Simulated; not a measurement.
# Ca2Ni2Ga4, r2SCAN: a self-consistent calculation at fixed positions

Program: an electronic-structure code (development build), plane waves with its own PAW datasets. The cell is strained, with displaced atoms. It was generated, and needn't be a real material.

## Input

Lengths are in Å, energies in eV and positions fractional. Keys for the starting density, mixing and convergence are left out.

```yaml
crystal:
  lattice:
    - [4.018784, 0.024348, 0.113546]
    - [1.978299, -5.189329, -0.126965]
    - [-0.194734, -0.246754, -7.138512]
  atoms:
    - { symbol: Ca, position: [0.381461, 0.11867, 0.231019] }
    - { symbol: Ca, position: [0.568612, 0.858257, 0.784334] }
    - { symbol: Ni, position: [0.28756, 0.446131, 0.751955] }
    - { symbol: Ni, position: [0.755426, 0.569743, 0.232013] }
    - { symbol: Ga, position: [0.179502, 0.705421, 0.423893] }
    - { symbol: Ga, position: [0.90722, 0.291936, 0.939247] }
    - { symbol: Ga, position: [0.837105, 0.303899, 0.558453] }
    - { symbol: Ga, position: [0.170451, 0.64797, 0.062797] }
kpoints:
  mp_grid: { grid: [5, 4, 3], shift: [0.5, 0.0, 0.0] }
magnetization:
  spin_polarized: false
scf:
  occupations: { method: fermi_dirac }
  lower_state_search: "off"
hamiltonian:
  pseudopotentials: { kind: paw }
  xc: r2scan
basis:
  ecutwfc: 500
```

## Result

- Free energy: -30498.0382 eV per cell, -3812.2548 eV per atom (its zero depends on the PAW datasets)
- Energy extrapolated to zero smearing: -30497.9661 eV per cell
- Valence electrons: 108
- k-points at the start of the run: 31
- Spin: not polarised

Electrons near each atom are the smooth valence density's integral over a sphere (radii in Å: Ca 1.40, Ni 1.38, Ga 1.40). The spheres may overlap, only waves up to 11 Å⁻¹ are summed, and the values aren't ionic charges.

| Atom | Electrons |
|---|---|
| Ca 1 | 8.52 |
| Ca 2 | 8.46 |
| Ni 3 | 17.71 |
| Ni 4 | 17.80 |
| Ga 5 | 12.04 |
| Ga 6 | 12.18 |
| Ga 7 | 11.96 |
| Ga 8 | 12.31 |

Long-wave Fourier components of the smooth valence density, as its integral over the cell times exp(-iG·r), in electrons:

| h k l | d, Å | Re | Im |
|---|---|---|---|
| 0 0 1 | 7.117 | 5.43 | -1.40 |
| 0 1 0 | 5.192 | -36.1 | 0.64 |
| 0 1 1 | 4.340 | 14.3 | -0.10 |
| 0 1 -1 | 4.062 | -19.5 | -0.08 |
| 1 0 0 | 3.756 | 9.20 | -5.19 |
| 1 1 0 | 3.733 | 0.59 | -2.95 |
| 0 0 2 | 3.559 | -13.8 | -0.49 |
| 1 0 -1 | 3.432 | -7.80 | 2.39 |
| 1 1 -1 | 3.342 | 3.75 | -5.19 |
| 1 1 1 | 3.271 | -20.1 | 3.23 |
| 1 0 1 | 3.221 | 11.1 | -4.96 |
| 0 1 2 | 3.035 | 5.60 | 1.26 |
| 0 1 -2 | 2.845 | 11.3 | -8.82 |
| 1 0 -2 | 2.688 | 19.8 | -0.35 |

This state isn't known to be the ground state.
